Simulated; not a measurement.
# Sn4Ga2Nb10, r2SCAN: a self-consistent calculation at fixed positions

Program: an electronic-structure code (development build), plane waves with its own PAW datasets. The cell is strained, with displaced atoms. It was generated, and needn't be a real material.

## Input

Lengths are in Å, energies in eV and positions fractional. Keys for the starting density, mixing and convergence are left out.

```yaml
crystal:
  lattice:
    - [0.020699, 0.002613, 5.150362]
    - [5.249717, -5.464292, 2.593672]
    - [5.175636, 5.41091, -2.551346]
  atoms:
    - { symbol: Sn, position: [0.670567, 0.490552, 0.84054] }
    - { symbol: Sn, position: [0.17696, 0.158234, 0.488327] }
    - { symbol: Sn, position: [0.356061, 0.501054, 0.178663] }
    - { symbol: Sn, position: [0.830454, 0.842024, 0.513252] }
    - { symbol: Ga, position: [0.255874, 0.006558, 0.999353] }
    - { symbol: Ga, position: [0.749854, 0.998218, 0.010779] }
    - { symbol: Nb, position: [0.725971, 0.491382, 0.49283] }
    - { symbol: Nb, position: [0.22232, 0.507666, 0.482511] }
    - { symbol: Nb, position: [0.221157, 0.849904, 0.29048] }
    - { symbol: Nb, position: [0.08692, 0.71364, 0.89665] }
    - { symbol: Nb, position: [0.769115, 0.131693, 0.700284] }
    - { symbol: Nb, position: [0.924784, 0.291024, 0.147361] }
    - { symbol: Nb, position: [0.305214, 0.279121, 0.873315] }
    - { symbol: Nb, position: [0.42811, 0.852607, 0.708464] }
    - { symbol: Nb, position: [0.727118, 0.702767, 0.151801] }
    - { symbol: Nb, position: [0.549455, 0.150987, 0.298258] }
kpoints:
  mp_grid: { grid: [4, 3, 3], shift: [0.5, 0.5, 0.5] }
magnetization:
  spin_polarized: false
scf:
  occupations: { method: fermi_dirac }
  lower_state_search: "off"
hamiltonian:
  pseudopotentials: { kind: paw }
  xc: r2scan
basis:
  ecutwfc: 500
```

## Result

- Free energy: -77374.7336 eV per cell, -4835.9209 eV per atom (its zero depends on the PAW datasets)
- Energy extrapolated to zero smearing: -77374.5875 eV per cell
- Valence electrons: 212
- k-points at the start of the run: 18
- Spin: not polarised

Electrons near each atom are the smooth valence density's integral over a sphere (radii in Å: Sn 1.40, Ga 1.40, Nb 1.40). The spheres may overlap, only waves up to 11 Å⁻¹ are summed, and the values aren't ionic charges.

| Atom | Electrons |
|---|---|
| Sn 1 | 12.59 |
| Sn 2 | 12.67 |
| Sn 3 | 12.85 |
| Sn 4 | 12.68 |
| Ga 5 | 12.60 |
| Ga 6 | 12.62 |
| Nb 7 | 11.56 |
| Nb 8 | 11.53 |
| Nb 9 | 11.34 |
| Nb 10 | 11.29 |
| Nb 11 | 11.34 |
| Nb 12 | 11.33 |
| Nb 13 | 11.27 |
| Nb 14 | 11.23 |
| Nb 15 | 11.31 |
| Nb 16 | 11.35 |

Long-wave Fourier components of the smooth valence density, as its integral over the cell times exp(-iG·r), in electrons:

| h k l | d, Å | Re | Im |
|---|---|---|---|
| 0 1 0 | 7.564 | 6.95 | -0.66 |
| 0 0 1 | 7.489 | 6.31 | -6.67 |
| 0 1 -1 | 5.439 | 6.38 | -3.92 |
| 0 1 1 | 5.212 | 5.94 | 5.14 |
| 1 0 0 | 4.657 | -4.91 | -0.51 |
| 1 1 -1 | 4.653 | 0.44 | -0.13 |
| 1 1 0 | 4.632 | 1.44 | 1.41 |
| 1 0 -1 | 4.603 | 4.18 | 0.72 |
| 0 2 0 | 3.782 | 10.4 | -1.04 |
| 0 0 2 | 3.744 | 14.5 | 2.65 |
| 1 2 -1 | 3.533 | 6.80 | -1.42 |
| 1 -1 0 | 3.523 | 7.96 | -4.78 |
| 1 0 1 | 3.521 | -10.2 | -2.11 |
| 1 1 -2 | 3.504 | -10.2 | 4.18 |

This state isn't known to be the ground state.
